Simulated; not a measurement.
# Re2Tl2, PBE: a self-consistent calculation at fixed positions

Program: an electronic-structure code (development build), plane waves with its own PAW datasets. The cell is a known structure type with other elements put in, at an estimated volume. It was generated, and needn't be a real material.

## Input

Lengths are in Å, energies in eV and positions fractional. Keys for the starting density, mixing and convergence are left out.

```yaml
crystal:
  lattice:
    - [3.859209, 0.0, 0.0]
    - [0.0, 3.859209, 0.0]
    - [0.0, 0.0, 6.246752]
  atoms:
    - { symbol: Re, position: [0.25, 0.25, 0.8574] }
    - { symbol: Re, position: [0.75, 0.75, 0.1426] }
    - { symbol: Tl, position: [0.25, 0.25, 0.2539] }
    - { symbol: Tl, position: [0.75, 0.75, 0.7461] }
kpoints:
  mp_grid: { grid: [5, 5, 3], shift: [0.0, 0.0, 0.5] }
magnetization:
  spin_polarized: false
scf:
  occupations: { method: methfessel_paxton, width: 0.1428 }
  lower_state_search: "off"
hamiltonian:
  pseudopotentials: { kind: paw }
  xc: pbe
basis:
  ecutwfc: 420
```

## Result

- Free energy: -44615.5908 eV per cell, -11153.8977 eV per atom (its zero depends on the PAW datasets)
- Energy extrapolated to zero smearing: -44615.5885 eV per cell
- Valence electrons: 56
- k-points at the start of the run: 12
- Spin: not polarised

Electrons near each atom are the smooth valence density's integral over a sphere (radii in Å: Re 1.40, Tl 1.40). The spheres may overlap, only waves up to 11 Å⁻¹ are summed, and the values aren't ionic charges.

| Atom | Electrons |
|---|---|
| Re 1 | 13.44 |
| Re 2 | 13.44 |
| Tl 3 | 11.58 |
| Tl 4 | 11.58 |

Long-wave Fourier components of the smooth valence density, as its integral over the cell times exp(-iG·r), in electrons:

| h k l | d, Å | Re | Im |
|---|---|---|---|
| 0 0 1 | 6.247 | 15.5 | 0.00 |
| 0 1 1 | 3.283 | -1.11 | 0.00 |
| 0 1 -1 | 3.283 | 1.11 | 0.00 |
| 1 0 1 | 3.283 | -1.11 | 0.00 |
| 1 0 -1 | 3.283 | 1.11 | 0.00 |
| 0 0 2 | 3.123 | -17.9 | 0.00 |
| 1 1 0 | 2.729 | -27.0 | 0.00 |
| 1 -1 0 | 2.729 | 27.0 | 0.00 |
| 1 1 1 | 2.501 | -8.02 | 0.00 |
| 1 1 -1 | 2.501 | -8.02 | 0.00 |
| 1 -1 1 | 2.501 | 8.02 | 0.00 |
| 1 -1 -1 | 2.501 | 8.02 | 0.00 |
| 0 1 2 | 2.428 | 12.7 | 0.00 |
| 0 1 -2 | 2.428 | -12.7 | 0.00 |

This state isn't known to be the ground state.
